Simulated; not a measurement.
# F6KYCs2, a composed functional: a self-consistent calculation at fixed positions

Program: an electronic-structure code (development build), plane waves with its own PAW datasets. The cell is strained, with displaced atoms. It was generated, and needn't be a real material.

## Input

Lengths are in Å, energies in eV and positions fractional. Keys for the starting density, mixing and convergence are left out.

```yaml
crystal:
  lattice:
    - [0.144152, 4.755063, 4.737336]
    - [4.719549, 0.14476, 4.736728]
    - [4.788155, 4.823061, 0.076154]
  atoms:
    - { symbol: F, position: [0.773166, 0.218974, 0.227539] }
    - { symbol: F, position: [0.232271, 0.776798, 0.236101] }
    - { symbol: F, position: [0.211526, 0.745478, 0.801091] }
    - { symbol: F, position: [0.763411, 0.23698, 0.772924] }
    - { symbol: F, position: [0.236351, 0.215061, 0.778175] }
    - { symbol: F, position: [0.771122, 0.781722, 0.227366] }
    - { symbol: K, position: [0.482963, 0.498554, 0.51526] }
    - { symbol: "Y", position: [0.956583, 0.008751, 0.016136] }
    - { symbol: Cs, position: [0.253452, 0.26338, 0.251876] }
    - { symbol: Cs, position: [0.744661, 0.734606, 0.758931] }
kpoints:
  mp_grid: { grid: [4, 4, 4], shift: [0.0, 0.0, 0.5] }
magnetization:
  spin_polarized: false
scf:
  occupations: { method: cold, width: 0.0933 }
  lower_state_search: "off"
hamiltonian:
  pseudopotentials: { kind: paw }
  xc: { exchange: { rpw86: 0.42, b88: 0.58 }, correlation: lyp }
basis:
  ecutwfc: 420
```

## Result

- Free energy: -21721.6700 eV per cell, -2172.1670 eV per atom (its zero depends on the PAW datasets)
- Energy extrapolated to zero smearing: -21721.6700 eV per cell
- Valence electrons: 80
- k-points at the start of the run: 32
- Spin: not polarised

Electrons near each atom are the smooth valence density's integral over a sphere (radii in Å: F 0.96, K 1.40, Y 1.40, Cs 1.40). The spheres may overlap, only waves up to 11 Å⁻¹ are summed, and the values aren't ionic charges.

| Atom | Electrons |
|---|---|
| F 1 | 6.75 |
| F 2 | 6.69 |
| F 3 | 6.70 |
| F 4 | 6.73 |
| F 5 | 6.69 |
| F 6 | 6.77 |
| K 7 | 7.91 |
| Y 8 | 9.40 |
| Cs 9 | 6.66 |
| Cs 10 | 6.66 |

Long-wave Fourier components of the smooth valence density, as its integral over the cell times exp(-iG·r), in electrons:

| h k l | d, Å | Re | Im |
|---|---|---|---|
| 1 1 1 | 5.566 | 7.01 | 0.68 |
| 0 0 1 | 5.448 | 7.93 | -0.44 |
| 1 0 0 | 5.343 | 5.64 | 1.34 |
| 0 1 0 | 5.343 | 5.35 | -0.40 |
| 1 0 1 | 4.713 | 16.6 | 0.77 |
| 1 1 0 | 4.698 | 16.7 | 4.11 |
| 0 1 1 | 4.678 | 17.0 | -2.75 |
| 1 1 2 | 3.397 | 8.22 | -0.09 |
| 2 1 1 | 3.354 | 7.06 | 5.34 |
| 1 2 1 | 3.341 | 8.03 | -2.63 |
| 0 1 -1 | 3.301 | 7.50 | 3.32 |
| 1 0 -1 | 3.289 | 7.80 | 2.58 |
| 1 -1 0 | 3.248 | 6.92 | 2.04 |
| 2 1 2 | 2.892 | -0.92 | 1.56 |

This state isn't known to be the ground state.
